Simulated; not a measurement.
# Mg2Cd6, PBEsol: a self-consistent calculation at fixed positions

Program: an electronic-structure code (development build), plane waves with its own PAW datasets. The cell matches entry 4123953 of the Crystallography Open Database, at 1.029 times its volume per atom.

## Input

Lengths are in Å, energies in eV and positions fractional. Keys for the starting density, mixing and convergence are left out.

```yaml
crystal:
  lattice:
    - [6.292689, 0.0, 0.0]
    - [-3.146344, 5.449629, 0.0]
    - [0.0, 0.0, 5.092803]
  atoms:
    - { symbol: Mg, position: [0.3333, 0.6667, 0.25] }
    - { symbol: Mg, position: [0.6666, 0.3333, 0.75] }
    - { symbol: Cd, position: [0.833, 0.666, 0.25] }
    - { symbol: Cd, position: [0.167, 0.833, 0.75] }
    - { symbol: Cd, position: [0.334, 0.167, 0.25] }
    - { symbol: Cd, position: [0.167, 0.334, 0.75] }
    - { symbol: Cd, position: [0.833, 0.167, 0.25] }
    - { symbol: Cd, position: [0.666, 0.833, 0.75] }
kpoints:
  mp_grid: { grid: [4, 4, 4], shift: [0.0, 0.0, 0.5] }
magnetization:
  spin_polarized: false
scf:
  occupations: { method: fermi_dirac, width: 0.0741 }
  lower_state_search: "off"
hamiltonian:
  pseudopotentials: { kind: paw }
  xc: pbesol
basis:
  ecutwfc: 420
```

## Result

- Free energy: -52929.1990 eV per cell, -6616.1499 eV per atom (its zero depends on the PAW datasets)
- Energy extrapolated to zero smearing: -52929.1824 eV per cell
- Valence electrons: 140
- k-points at the start of the run: 14
- Spin: not polarised

Electrons near each atom are the smooth valence density's integral over a sphere (radii in Å: Mg 1.40, Cd 1.40). The spheres may overlap, only waves up to 11 Å⁻¹ are summed, and the values aren't ionic charges.

| Atom | Electrons |
|---|---|
| Mg 1 | 8.82 |
| Mg 2 | 8.82 |
| Cd 3 | 18.75 |
| Cd 4 | 18.75 |
| Cd 5 | 18.75 |
| Cd 6 | 18.75 |
| Cd 7 | 18.75 |
| Cd 8 | 18.75 |

Long-wave Fourier components of the smooth valence density, as its integral over the cell times exp(-iG·r), in electrons:

| h k l | d, Å | Re | Im |
|---|---|---|---|
| 0 1 0 | 5.450 | 8.53 | 0.00 |
| 1 0 0 | 5.450 | 8.53 | 0.00 |
| 1 -1 0 | 5.450 | 8.53 | 0.00 |
| 0 1 1 | 3.721 | -13.2 | 0.00 |
| 0 1 -1 | 3.721 | 13.2 | 0.00 |
| 1 0 1 | 3.721 | 13.2 | 0.00 |
| 1 0 -1 | 3.721 | -13.2 | 0.00 |
| 1 -1 1 | 3.721 | -13.2 | 0.00 |
| 1 -1 -1 | 3.721 | 13.2 | 0.00 |
| 1 -2 0 | 3.146 | -13.4 | 0.00 |
| 1 1 0 | 3.146 | -13.4 | 0.00 |
| 2 -1 0 | 3.146 | -13.4 | 0.01 |
| 0 2 0 | 2.725 | -44.3 | 0.00 |
| 2 0 0 | 2.725 | -44.3 | 0.00 |

This state isn't known to be the ground state.
